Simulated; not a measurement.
# SeO2Eu2, a composed functional: a self-consistent calculation at fixed positions

Program: an electronic-structure code (development build), plane waves with its own PAW datasets. The cell is a known structure type with other elements put in, at an estimated volume. It was generated, and needn't be a real material.

## Input

Lengths are in Å, energies in eV and positions fractional. Keys for the starting density, mixing and convergence are left out.

```yaml
crystal:
  lattice:
    - [3.985032, 0.0, 0.0]
    - [-1.992516, 3.451143, 0.0]
    - [0.0, 0.0, 7.052262]
  atoms:
    - { symbol: Se, position: [0.0, 0.0, 0.0], spin: 0.0 }
    - { symbol: O, position: [0.3333, 0.6667, 0.62], spin: 0.0 }
    - { symbol: O, position: [0.6667, 0.3333, 0.38], spin: 0.0 }
    - { symbol: Eu, position: [0.3333, 0.6667, 0.29], spin: 7.0 }
    - { symbol: Eu, position: [0.6667, 0.3333, 0.71], spin: -7.0 }
kpoints:
  mp_grid: { grid: [5, 5, 3], shift: [0, 0, 0] }
magnetization:
  spin_polarized: true
scf:
  occupations: { method: methfessel_paxton, width: 0.0433 }
hamiltonian:
  pseudopotentials: { kind: paw }
  xc: { exchange: pbe, correlation: pbe, exx: { coeff: 0.248 } }
basis:
  ecutwfc: 420
```

## Result

- Free energy: -24147.4004 eV per cell, -4829.4801 eV per atom (its zero depends on the PAW datasets)
- Energy extrapolated to zero smearing: -24147.4004 eV per cell
- Valence electrons: 62
- k-points at the start of the run: 24
- Spin: collinear
- Total spin moment of the cell: about 0.0 μB

Electrons near each atom are the smooth valence density's integral over a sphere (radii in Å: Se 1.40, O 0.95, Eu 1.40). The spheres may overlap, only waves up to 11 Å⁻¹ are summed, and the values aren't ionic charges. The spin moments are the program's own, from other spheres that don't overlap.

| Atom | Electrons | Spin moment, μB |
|---|---|---|
| Se 1 | 15.15 | 0.00 |
| O 2 | 5.71 | 0.02 |
| O 3 | 5.71 | -0.02 |
| Eu 4 | 14.58 | 5.91 |
| Eu 5 | 14.58 | -5.91 |

Long-wave Fourier components of the smooth valence density, as its integral over the cell times exp(-iG·r), in electrons:

| h k l | d, Å | Re | Im |
|---|---|---|---|
| 0 0 1 | 7.052 | -0.90 | 0.00 |
| 0 0 2 | 3.526 | -6.19 | 0.00 |
| 0 1 0 | 3.451 | -3.79 | 0.00 |
| 1 0 0 | 3.451 | -3.79 | 0.00 |
| 1 -1 0 | 3.451 | -3.81 | 0.00 |
| 0 1 1 | 3.100 | 27.9 | 0.00 |
| 0 1 -1 | 3.100 | 6.27 | 0.00 |
| 1 0 1 | 3.100 | 6.27 | 0.00 |
| 1 0 -1 | 3.100 | 27.9 | 0.00 |
| 1 -1 1 | 3.100 | 27.9 | 0.00 |
| 1 -1 -1 | 3.100 | 6.29 | 0.00 |
| 0 1 2 | 2.466 | 16.2 | 0.00 |
| 0 1 -2 | 2.466 | 15.8 | 0.00 |
| 1 0 2 | 2.466 | 15.8 | 0.00 |

This state isn't known to be the ground state.
